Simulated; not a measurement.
# K2SiF6, PBE: a self-consistent calculation at fixed positions

Program: an electronic-structure code (development build), plane waves with its own PAW datasets. The cell matches entry 9011292 of the Crystallography Open Database, at 1.043 times its volume per atom.

## Input

Lengths are in Å, energies in eV and positions fractional. Keys for the starting density, mixing and convergence are left out.

```yaml
crystal:
  lattice:
    - [0.0, 4.128277, 4.128277]
    - [4.128277, 0.0, 4.128277]
    - [4.128277, 4.128277, 0.0]
  atoms:
    - { symbol: K, position: [0.25, 0.25, 0.25] }
    - { symbol: K, position: [0.75, 0.75, 0.75] }
    - { symbol: Si, position: [0.0, 0.0, 0.0] }
    - { symbol: F, position: [0.794, 0.206, 0.206] }
    - { symbol: F, position: [0.206, 0.794, 0.206] }
    - { symbol: F, position: [0.206, 0.794, 0.794] }
    - { symbol: F, position: [0.794, 0.206, 0.794] }
    - { symbol: F, position: [0.206, 0.206, 0.794] }
    - { symbol: F, position: [0.794, 0.794, 0.206] }
kpoints:
  mp_grid: { grid: [4, 4, 4], shift: [0.0, 0.0, 0.0] }
magnetization:
  spin_polarized: false
scf:
  occupations: { method: fermi_dirac }
  lower_state_search: "off"
hamiltonian:
  pseudopotentials: { kind: paw }
  xc: pbe
basis:
  ecutwfc: 420
```

## Result

- Free energy: -8573.2226 eV per cell, -952.5803 eV per atom (its zero depends on the PAW datasets)
- Energy extrapolated to zero smearing: -8573.2226 eV per cell
- Valence electrons: 64
- k-points at the start of the run: 8
- Spin: not polarised

Electrons near each atom are the smooth valence density's integral over a sphere (radii in Å: K 1.40, Si 1.40, F 0.96). The spheres may overlap, only waves up to 11 Å⁻¹ are summed, and the values aren't ionic charges.

| Atom | Electrons |
|---|---|
| K 1 | 7.80 |
| K 2 | 7.80 |
| Si 3 | 7.84 |
| F 4 | 6.79 |
| F 5 | 6.79 |
| F 6 | 6.79 |
| F 7 | 6.79 |
| F 8 | 6.79 |
| F 9 | 6.79 |

Long-wave Fourier components of the smooth valence density, as its integral over the cell times exp(-iG·r), in electrons:

| h k l | d, Å | Re | Im |
|---|---|---|---|
| 0 0 1 | 4.767 | 12.6 | 0.00 |
| 0 1 0 | 4.767 | 12.6 | 0.00 |
| 1 0 0 | 4.767 | 12.6 | 0.00 |
| 1 1 1 | 4.767 | 12.6 | 0.00 |
| 0 1 1 | 4.128 | 3.36 | 0.00 |
| 1 0 1 | 4.128 | 3.36 | 0.00 |
| 1 1 0 | 4.128 | 3.36 | 0.00 |
| 0 1 -1 | 2.919 | 3.04 | 0.00 |
| 1 0 -1 | 2.919 | 3.04 | 0.00 |
| 1 1 2 | 2.919 | 3.04 | 0.00 |
| 1 2 1 | 2.919 | 3.04 | 0.00 |
| 1 -1 0 | 2.919 | 3.04 | 0.00 |
| 2 1 1 | 2.919 | 3.04 | 0.00 |
| 0 1 2 | 2.489 | -1.46 | 0.00 |

This state isn't known to be the ground state.
